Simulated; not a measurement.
# Ba2Au4S4, r2SCAN: a self-consistent calculation at fixed positions

Program: an electronic-structure code (development build), plane waves with its own PAW datasets. The cell is strained, with displaced atoms. It was generated, and needn't be a real material.

## Input

Lengths are in Å, energies in eV and positions fractional. Keys for the starting density, mixing and convergence are left out.

```yaml
crystal:
  lattice:
    - [0.007355, 6.490979, 0.077606]
    - [6.386503, 0.007355, -0.05067]
    - [3.247629, 3.171514, -6.417541]
  atoms:
    - { symbol: Ba, position: [0.406511, 0.62613, 0.730915] }
    - { symbol: Ba, position: [0.59039, 0.416716, 0.240914] }
    - { symbol: Au, position: [0.036167, 0.520939, 0.480385] }
    - { symbol: Au, position: [0.481543, 0.029586, 0.035828] }
    - { symbol: Au, position: [0.999002, 0.005247, 0.469897] }
    - { symbol: Au, position: [0.98749, 0.992972, 0.015088] }
    - { symbol: S, position: [0.115952, 0.370453, 0.24958] }
    - { symbol: S, position: [0.369895, 0.142831, 0.759165] }
    - { symbol: S, position: [0.854502, 0.601028, 0.759499] }
    - { symbol: S, position: [0.628628, 0.883208, 0.264562] }
kpoints:
  mp_grid: { grid: [3, 3, 3], shift: [0.0, 0.5, 0.0] }
magnetization:
  spin_polarized: false
scf:
  occupations: { method: cold, width: 0.1831 }
  lower_state_search: "off"
hamiltonian:
  pseudopotentials: { kind: paw }
  xc: r2scan
basis:
  ecutwfc: 500
```

## Result

- Free energy: -68216.3040 eV per cell, -6821.6304 eV per atom (its zero depends on the PAW datasets)
- Energy extrapolated to zero smearing: -68216.3040 eV per cell
- Valence electrons: 120
- k-points at the start of the run: 14
- Spin: not polarised

Electrons near each atom are the smooth valence density's integral over a sphere (radii in Å: Ba 1.40, Au 1.40, S 1.32). The spheres may overlap, only waves up to 11 Å⁻¹ are summed, and the values aren't ionic charges.

| Atom | Electrons |
|---|---|
| Ba 1 | 7.36 |
| Ba 2 | 7.34 |
| Au 3 | 17.98 |
| Au 4 | 17.98 |
| Au 5 | 18.01 |
| Au 6 | 17.97 |
| S 7 | 5.71 |
| S 8 | 5.45 |
| S 9 | 5.46 |
| S 10 | 5.69 |

Long-wave Fourier components of the smooth valence density, as its integral over the cell times exp(-iG·r), in electrons:

| h k l | d, Å | Re | Im |
|---|---|---|---|
| 0 0 1 | 6.429 | -0.38 | -10.6 |
| 1 0 0 | 5.850 | 20.8 | -3.77 |
| 0 1 1 | 5.756 | 23.8 | -11.2 |
| 1 0 1 | 5.738 | -24.2 | -0.11 |
| 0 1 0 | 5.684 | 21.2 | -0.42 |
| 1 1 1 | 4.558 | 1.67 | -1.09 |
| 1 -1 0 | 4.546 | 4.86 | -1.32 |
| 1 -1 -1 | 3.762 | -3.71 | -7.09 |
| 1 1 0 | 3.728 | -3.84 | 5.24 |
| 1 1 2 | 3.708 | 5.48 | 11.0 |
| 1 -1 1 | 3.663 | 5.59 | -6.77 |
| 1 0 -1 | 3.617 | -29.6 | 5.55 |
| 0 1 2 | 3.585 | 30.8 | -5.38 |
| 1 0 2 | 3.538 | 32.7 | 8.67 |

This state isn't known to be the ground state.
